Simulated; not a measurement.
# F6KRb2BiO, PBE: a self-consistent calculation at fixed positions

Program: an electronic-structure code (development build), plane waves with its own PAW datasets. The cell is a crystal's, with a point defect. It was generated, and needn't be a real material.

## Input

Lengths are in Å, energies in eV and positions fractional. Keys for the starting density, mixing and convergence are left out.

```yaml
crystal:
  lattice:
    - [0.165383, 4.86283, 4.819775]
    - [4.902305, 0.071794, 4.913363]
    - [4.930206, 4.98432, 0.043893]
  atoms:
    - { symbol: F, position: [0.745272, 0.23584, 0.243141] }
    - { symbol: F, position: [0.259564, 0.763612, 0.227591] }
    - { symbol: F, position: [0.254294, 0.753135, 0.784967] }
    - { symbol: F, position: [0.764574, 0.223929, 0.7581] }
    - { symbol: F, position: [0.24369, 0.22337, 0.784976] }
    - { symbol: F, position: [0.753573, 0.768749, 0.253888] }
    - { symbol: K, position: [0.476996, 0.463075, 0.540364] }
    - { symbol: Rb, position: [0.282862, 0.237536, 0.248967] }
    - { symbol: Rb, position: [0.740451, 0.768395, 0.749692] }
    - { symbol: Bi, position: [0.991029, 0.998834, 0.997925] }
    - { symbol: O, position: [0.284551, 0.716311, 0.023859] }
kpoints:
  mp_grid: { grid: [4, 3, 3], shift: [0.0, 0.0, 0.5] }
magnetization:
  spin_polarized: false
scf:
  occupations: { method: fermi_dirac }
  lower_state_search: "off"
hamiltonian:
  pseudopotentials: { kind: paw }
  xc: pbe
basis:
  ecutwfc: 420
```

## Result

- Free energy: -25889.1875 eV per cell, -2353.5625 eV per atom (its zero depends on the PAW datasets)
- Energy extrapolated to zero smearing: -25889.1875 eV per cell
- Valence electrons: 90
- k-points at the start of the run: 19
- Spin: not polarised

Electrons near each atom are the smooth valence density's integral over a sphere (radii in Å: F 0.96, K 1.40, Rb 1.40, Bi 1.40, O 0.95). The spheres may overlap, only waves up to 11 Å⁻¹ are summed, and the values aren't ionic charges.

| Atom | Electrons |
|---|---|
| F 1 | 6.67 |
| F 2 | 6.72 |
| F 3 | 6.72 |
| F 4 | 6.68 |
| F 5 | 6.69 |
| F 6 | 6.67 |
| K 7 | 7.93 |
| Rb 8 | 7.43 |
| Rb 9 | 7.43 |
| Bi 10 | 12.91 |
| O 11 | 5.72 |

Long-wave Fourier components of the smooth valence density, as its integral over the cell times exp(-iG·r), in electrons:

| h k l | d, Å | Re | Im |
|---|---|---|---|
| 1 1 1 | 5.714 | 14.2 | -1.07 |
| 0 0 1 | 5.644 | 14.6 | 0.93 |
| 0 1 0 | 5.603 | 9.13 | 3.62 |
| 1 0 0 | 5.459 | 1.73 | -5.31 |
| 1 0 1 | 4.885 | 16.5 | -6.29 |
| 1 1 0 | 4.843 | 23.2 | 3.94 |
| 0 1 1 | 4.829 | 18.2 | 6.07 |
| 1 1 2 | 3.505 | 18.1 | -3.79 |
| 1 2 1 | 3.470 | 12.4 | 7.86 |
| 0 1 -1 | 3.458 | 10.9 | 6.51 |
| 2 1 1 | 3.420 | 9.96 | -2.02 |
| 1 0 -1 | 3.372 | 11.4 | -6.75 |
| 1 -1 0 | 3.368 | 7.91 | 3.01 |
| 1 0 2 | 2.974 | 4.53 | -2.59 |

This state isn't known to be the ground state.
